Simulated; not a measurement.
# Sc4Ge2Zn2, PBE: a self-consistent calculation at fixed positions

Program: an electronic-structure code (development build), plane waves with its own PAW datasets. The cell is a known structure type with other elements put in, at an estimated volume. It was generated, and needn't be a real material.

## Input

Lengths are in Å, energies in eV and positions fractional. Keys for the starting density, mixing and convergence are left out.

```yaml
crystal:
  lattice:
    - [0.0, 5.695191, 0.0]
    - [5.695191, 0.0, 0.0]
    - [2.847596, 2.847596, -5.599769]
  atoms:
    - { symbol: Sc, position: [0.375, 0.389, 0.75] }
    - { symbol: Sc, position: [0.611, 0.125, 0.25] }
    - { symbol: Sc, position: [0.875, 0.861, 0.75] }
    - { symbol: Sc, position: [0.139, 0.625, 0.25] }
    - { symbol: Ge, position: [0.5, 0.5, 0.0] }
    - { symbol: Ge, position: [0.25, 0.75, 0.5] }
    - { symbol: Zn, position: [0.0, 0.0, 0.0] }
    - { symbol: Zn, position: [0.75, 0.25, 0.5] }
kpoints:
  mp_grid: { grid: [4, 4, 3], shift: [0.5, 0.5, 0.0] }
magnetization:
  spin_polarized: false
scf:
  occupations: { method: fermi_dirac }
  lower_state_search: "off"
hamiltonian:
  pseudopotentials: { kind: paw }
  xc: pbe
basis:
  ecutwfc: 420
```

## Result

- Free energy: -23765.6180 eV per cell, -2970.7022 eV per atom (its zero depends on the PAW datasets)
- Energy extrapolated to zero smearing: -23765.4705 eV per cell
- Valence electrons: 96
- k-points at the start of the run: 16
- Spin: not polarised

Electrons near each atom are the smooth valence density's integral over a sphere (radii in Å: Sc 1.40, Ge 1.40, Zn 1.40). The spheres may overlap, only waves up to 11 Å⁻¹ are summed, and the values aren't ionic charges.

| Atom | Electrons |
|---|---|
| Sc 1 | 9.81 |
| Sc 2 | 9.81 |
| Sc 3 | 9.81 |
| Sc 4 | 9.81 |
| Ge 5 | 13.38 |
| Ge 6 | 13.38 |
| Zn 7 | 11.36 |
| Zn 8 | 11.36 |

Long-wave Fourier components of the smooth valence density, as its integral over the cell times exp(-iG·r), in electrons:

| h k l | d, Å | Re | Im |
|---|---|---|---|
| 0 1 0 | 5.077 | -2.90 | 2.90 |
| 0 1 1 | 5.077 | -2.91 | -2.90 |
| 1 0 0 | 5.077 | -2.90 | -2.90 |
| 1 0 1 | 5.077 | -2.90 | 2.91 |
| 1 1 2 | 3.269 | 38.1 | -26.8 |
| 1 -1 1 | 3.269 | 38.1 | 26.8 |
| 1 -1 -1 | 3.269 | 38.1 | -26.8 |
| 1 1 0 | 3.269 | 38.1 | 26.8 |
| 0 1 2 | 3.122 | -0.62 | 0.62 |
| 1 0 2 | 3.122 | -0.62 | -0.62 |
| 0 1 -1 | 3.122 | -0.62 | -0.61 |
| 1 0 -1 | 3.122 | -0.61 | 0.62 |
| 0 2 1 | 2.848 | 11.1 | 0.00 |
| 2 0 1 | 2.848 | 11.1 | 0.00 |

This state isn't known to be the ground state.
